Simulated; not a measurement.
# F6LiYRb2, PBEsol: a self-consistent calculation at fixed positions

Program: an electronic-structure code (development build), plane waves with its own PAW datasets. The cell is a known structure type with other elements put in, at an estimated volume. It was generated, and needn't be a real material.

## Input

Lengths are in Å, energies in eV and positions fractional. Keys for the starting density, mixing and convergence are left out.

```yaml
crystal:
  lattice:
    - [0.0, 4.354752, 4.354752]
    - [4.354752, 0.0, 4.354752]
    - [4.354752, 4.354752, 0.0]
  atoms:
    - { symbol: F, position: [0.756, 0.244, 0.244] }
    - { symbol: F, position: [0.244, 0.756, 0.244] }
    - { symbol: F, position: [0.244, 0.756, 0.756] }
    - { symbol: F, position: [0.756, 0.244, 0.756] }
    - { symbol: F, position: [0.244, 0.244, 0.756] }
    - { symbol: F, position: [0.756, 0.756, 0.244] }
    - { symbol: Li, position: [0.5, 0.5, 0.5] }
    - { symbol: "Y", position: [0.0, 0.0, 0.0] }
    - { symbol: Rb, position: [0.25, 0.25, 0.25] }
    - { symbol: Rb, position: [0.75, 0.75, 0.75] }
kpoints:
  mp_grid: { grid: [4, 4, 4], shift: [0.0, 0.0, 0.0] }
magnetization:
  spin_polarized: false
scf:
  occupations: { method: fermi_dirac }
  lower_state_search: "off"
hamiltonian:
  pseudopotentials: { kind: paw }
  xc: pbesol
basis:
  ecutwfc: 420
```

## Result

- Free energy: -15251.2072 eV per cell, -1525.1207 eV per atom (its zero depends on the PAW datasets)
- Energy extrapolated to zero smearing: -15251.2072 eV per cell
- Valence electrons: 74
- k-points at the start of the run: 8
- Spin: not polarised

Electrons near each atom are the smooth valence density's integral over a sphere (radii in Å: F 0.96, Li 1.40, Y 1.40, Rb 1.40). The spheres may overlap, only waves up to 11 Å⁻¹ are summed, and the values aren't ionic charges.

| Atom | Electrons |
|---|---|
| F 1 | 6.71 |
| F 2 | 6.71 |
| F 3 | 6.71 |
| F 4 | 6.71 |
| F 5 | 6.71 |
| F 6 | 6.71 |
| Li 7 | 2.64 |
| Y 8 | 9.32 |
| Rb 9 | 7.45 |
| Rb 10 | 7.45 |

Long-wave Fourier components of the smooth valence density, as its integral over the cell times exp(-iG·r), in electrons:

| h k l | d, Å | Re | Im |
|---|---|---|---|
| 0 0 1 | 5.028 | 7.10 | 0.00 |
| 0 1 0 | 5.028 | 7.10 | 0.00 |
| 1 0 0 | 5.028 | 7.10 | 0.00 |
| 1 1 1 | 5.028 | 7.10 | 0.00 |
| 0 1 1 | 4.355 | 10.3 | 0.00 |
| 1 0 1 | 4.355 | 10.3 | 0.00 |
| 1 1 0 | 4.355 | 10.3 | 0.00 |
| 0 1 -1 | 3.079 | 4.75 | 0.00 |
| 1 0 -1 | 3.079 | 4.75 | 0.00 |
| 1 1 2 | 3.079 | 4.75 | 0.00 |
| 1 2 1 | 3.079 | 4.75 | 0.00 |
| 1 -1 0 | 3.079 | 4.75 | 0.00 |
| 2 1 1 | 3.079 | 4.75 | 0.00 |
| 0 1 2 | 2.626 | 2.45 | 0.00 |

This state isn't known to be the ground state.
